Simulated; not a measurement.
# Ni4Pr4Hg2, PBE: a self-consistent calculation at fixed positions

Program: an electronic-structure code (development build), plane waves with its own PAW datasets. The cell is a known structure type with other elements put in, then strained and with its atoms displaced. It was generated, and needn't be a real material.

## Input

Lengths are in Å, energies in eV and positions fractional. Keys for the starting density, mixing and convergence are left out.

```yaml
crystal:
  lattice:
    - [7.714881, 0.048056, 0.008249]
    - [0.048056, 7.59935, -0.182719]
    - [0.004174, -0.092448, 3.991537]
  atoms:
    - { symbol: Ni, position: [0.397232, 0.866952, 0.039681] }
    - { symbol: Ni, position: [0.11833, 0.363826, 0.027165] }
    - { symbol: Ni, position: [0.619286, 0.096637, 0.960935] }
    - { symbol: Ni, position: [0.894398, 0.640624, 0.050324] }
    - { symbol: Pr, position: [0.191787, 0.689483, 0.470875] }
    - { symbol: Pr, position: [0.332481, 0.186518, 0.443436] }
    - { symbol: Pr, position: [0.806345, 0.361199, 0.520838] }
    - { symbol: Pr, position: [0.689139, 0.77779, 0.475302] }
    - { symbol: Hg, position: [0.944236, 0.998348, 0.004784] }
    - { symbol: Hg, position: [0.48747, 0.502761, 0.961412] }
kpoints:
  mp_grid: { grid: [3, 3, 5], shift: [0.5, 0.5, 0.5] }
magnetization:
  spin_polarized: false
scf:
  occupations: { method: fermi_dirac }
  lower_state_search: "off"
hamiltonian:
  pseudopotentials: { kind: paw }
  xc: pbe
basis:
  ecutwfc: 420
```

## Result

- Free energy: -78724.8294 eV per cell, -7872.4829 eV per atom (its zero depends on the PAW datasets)
- Energy extrapolated to zero smearing: -78723.9506 eV per cell
- Valence electrons: 164
- k-points at the start of the run: 23
- Spin: not polarised

Electrons near each atom are the smooth valence density's integral over a sphere (radii in Å: Ni 1.38, Pr 1.40, Hg 1.40). The spheres may overlap, only waves up to 11 Å⁻¹ are summed, and the values aren't ionic charges.

| Atom | Electrons |
|---|---|
| Ni 1 | 17.51 |
| Ni 2 | 17.40 |
| Ni 3 | 17.44 |
| Ni 4 | 17.63 |
| Pr 5 | 10.41 |
| Pr 6 | 10.40 |
| Pr 7 | 10.40 |
| Pr 8 | 10.53 |
| Hg 9 | 18.61 |
| Hg 10 | 18.65 |

Long-wave Fourier components of the smooth valence density, as its integral over the cell times exp(-iG·r), in electrons:

| h k l | d, Å | Re | Im |
|---|---|---|---|
| 1 0 0 | 7.714 | -3.04 | 5.93 |
| 0 1 0 | 7.593 | -1.60 | 6.30 |
| 1 1 0 | 5.446 | -11.4 | 5.83 |
| 1 -1 0 | 5.378 | -3.80 | 7.07 |
| 0 0 1 | 3.988 | 58.8 | -8.62 |
| 2 0 0 | 3.857 | 15.6 | 12.1 |
| 0 2 0 | 3.796 | 9.43 | 0.19 |
| 0 1 -1 | 3.601 | -0.46 | 0.85 |
| 1 0 1 | 3.546 | -5.80 | -4.63 |
| 1 0 -1 | 3.539 | 6.61 | 10.4 |
| 0 1 1 | 3.464 | 13.4 | 0.88 |
| 2 1 0 | 3.457 | -22.8 | 7.21 |
| 1 2 0 | 3.423 | 15.1 | 9.93 |
| 2 -1 0 | 3.421 | 23.7 | 2.93 |

This state isn't known to be the ground state.
